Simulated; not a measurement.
# Br2Se2Sb2, a composed functional: a self-consistent calculation at fixed positions

Program: an electronic-structure code (development build), plane waves with its own PAW datasets. The cell is a known structure type with other elements put in, at an estimated volume. It was generated, and needn't be a real material.

## Input

Lengths are in Å, energies in eV and positions fractional. Keys for the starting density, mixing and convergence are left out.

```yaml
crystal:
  lattice:
    - [4.249405, 0.0, 0.0]
    - [0.0, 4.249405, 0.0]
    - [0.0, 0.0, 8.839945]
  atoms:
    - { symbol: Br, position: [0.0, 0.0, 0.0] }
    - { symbol: Br, position: [0.5, 0.5, 0.0] }
    - { symbol: Se, position: [0.5, 0.0, 0.6315] }
    - { symbol: Se, position: [0.0, 0.5, 0.3685] }
    - { symbol: Sb, position: [0.5, 0.0, 0.2885] }
    - { symbol: Sb, position: [0.0, 0.5, 0.7115] }
kpoints:
  mp_grid: { grid: [4, 4, 2], shift: [0.0, 0.0, 0.0] }
magnetization:
  spin_polarized: false
scf:
  occupations: { method: fermi_dirac }
  lower_state_search: "off"
hamiltonian:
  pseudopotentials: { kind: paw }
  xc: { exchange: { b88: 0.18, rpbe: 0.82 }, correlation: lyp }
basis:
  ecutwfc: 420
```

## Result

- Free energy: -29514.8553 eV per cell, -4919.1425 eV per atom (its zero depends on the PAW datasets)
- Energy extrapolated to zero smearing: -29514.8032 eV per cell
- Valence electrons: 76
- k-points at the start of the run: 12
- Spin: not polarised

Electrons near each atom are the smooth valence density's integral over a sphere (radii in Å: Br 1.40, Se 1.40, Sb 1.40). The spheres may overlap, only waves up to 11 Å⁻¹ are summed, and the values aren't ionic charges.

| Atom | Electrons |
|---|---|
| Br 1 | 6.04 |
| Br 2 | 6.04 |
| Se 3 | 14.87 |
| Se 4 | 14.87 |
| Sb 5 | 12.76 |
| Sb 6 | 12.76 |

Long-wave Fourier components of the smooth valence density, as its integral over the cell times exp(-iG·r), in electrons:

| h k l | d, Å | Re | Im |
|---|---|---|---|
| 0 0 1 | 8.840 | -14.5 | 0.00 |
| 0 0 2 | 4.420 | -12.6 | 0.00 |
| 0 1 1 | 3.830 | 0.00 | -1.88 |
| 0 1 -1 | 3.830 | 0.00 | 1.88 |
| 1 0 1 | 3.830 | 0.00 | 1.88 |
| 1 0 -1 | 3.830 | 0.00 | -1.88 |
| 0 1 2 | 3.063 | 0.00 | -13.6 |
| 0 1 -2 | 3.063 | 0.00 | 13.6 |
| 1 0 2 | 3.063 | 0.00 | 13.6 |
| 1 0 -2 | 3.063 | 0.00 | -13.6 |
| 1 1 0 | 3.005 | -33.6 | 0.00 |
| 1 -1 0 | 3.005 | -33.6 | 0.00 |
| 0 0 3 | 2.947 | 34.0 | 0.00 |
| 1 1 1 | 2.845 | 23.5 | 0.00 |

This state isn't known to be the ground state.
